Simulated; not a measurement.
# K5Te3Ge, r2SCAN: a self-consistent calculation at fixed positions

Program: an electronic-structure code (development build), plane waves with its own PAW datasets. The system is an isolated atom, molecule or cluster in a periodic box.

## Input

Lengths are in Å, energies in eV and positions fractional. Keys for the starting density, mixing and convergence are left out.

```yaml
crystal:
  lattice:
    - [17.555033, 0.0, 0.0]
    - [0.0, 16.699033, 0.0]
    - [0.0, 0.0, 19.432769]
  atoms:
    - { symbol: K, position: [0.501379688, 0.502663408, 0.500719439], spin: 0.1111 }
    - { symbol: K, position: [0.612490719, 0.396295428, 0.379234583], spin: 0.1111 }
    - { symbol: K, position: [0.38993441, 0.60600116, 0.6191488], spin: 0.1111 }
    - { symbol: K, position: [0.276878109, 0.712501483, 0.737533019], spin: 0.1111 }
    - { symbol: Te, position: [0.650685501, 0.59437975, 0.406702393], spin: 0.1111 }
    - { symbol: Te, position: [0.442213788, 0.495580815, 0.331500161], spin: 0.1111 }
    - { symbol: K, position: [0.723121891, 0.287498517, 0.262466981], spin: 0.1111 }
    - { symbol: Te, position: [0.309400825, 0.454518608, 0.515805792], spin: 0.1111 }
    - { symbol: Ge, position: [0.312044271, 0.460862853, 0.384883962], spin: 0.1111 }
kpoints:
  mp_grid: { grid: [1, 1, 1], shift: [0.0, 0.0, 0.0] }
magnetization:
  spin_polarized: true
scf:
  occupations: { method: fermi_dirac, width: 0.0403 }
hamiltonian:
  pseudopotentials: { kind: paw }
  xc: r2scan
basis:
  ecutwfc: 500
```

## Result

- Free energy: -32998.2943 eV per cell, -3666.4771 eV per atom (its zero depends on the PAW datasets)
- Energy extrapolated to zero smearing: -32998.2933 eV per cell
- Valence electrons: 107
- k-points at the start of the run: 1
- Spin: collinear
- Total spin moment of the cell: about 1.0 μB

Electrons near each atom are the smooth valence density's integral over a sphere (radii in Å: K 1.40, Te 1.40, Ge 1.40). The spheres may overlap, only waves up to 11 Å⁻¹ are summed, and the values aren't ionic charges. The spin moments are the program's own, from other spheres that don't overlap.

| Atom | Electrons | Spin moment, μB |
|---|---|---|
| K 1 | 7.83 | 0.00 |
| K 2 | 7.82 | 0.04 |
| K 3 | 7.81 | -0.06 |
| K 4 | 7.80 | -0.12 |
| Te 5 | 13.98 | 0.58 |
| Te 6 | 14.12 | 0.05 |
| K 7 | 7.80 | 0.12 |
| Te 8 | 14.15 | 0.00 |
| Ge 9 | 12.69 | 0.02 |

Long-wave Fourier components of the smooth valence density, as its integral over the cell times exp(-iG·r), in electrons:

| h k l | d, Å | Re | Im |
|---|---|---|---|
| 0 0 1 | 19.433 | -70.4 | -30.8 |
| 1 0 0 | 17.555 | -60.1 | -20.1 |
| 0 1 0 | 16.699 | -84.1 | 0.85 |
| 1 0 1 | 13.027 | 61.7 | 36.8 |
| 1 0 -1 | 13.027 | 23.2 | -4.88 |
| 0 1 1 | 12.665 | 41.6 | 27.9 |
| 0 1 -1 | 12.665 | 82.4 | -28.8 |
| 1 1 0 | 12.099 | 59.7 | 18.8 |
| 1 -1 0 | 12.099 | 44.0 | 23.3 |
| 1 1 1 | 10.271 | -29.2 | -28.8 |
| 1 1 -1 | 10.271 | -33.8 | -0.88 |
| 1 -1 1 | 10.271 | -54.3 | -43.5 |
| 1 -1 -1 | 10.271 | -34.0 | 6.64 |
| 0 0 2 | 9.716 | 7.87 | 37.6 |

This state isn't known to be the ground state.
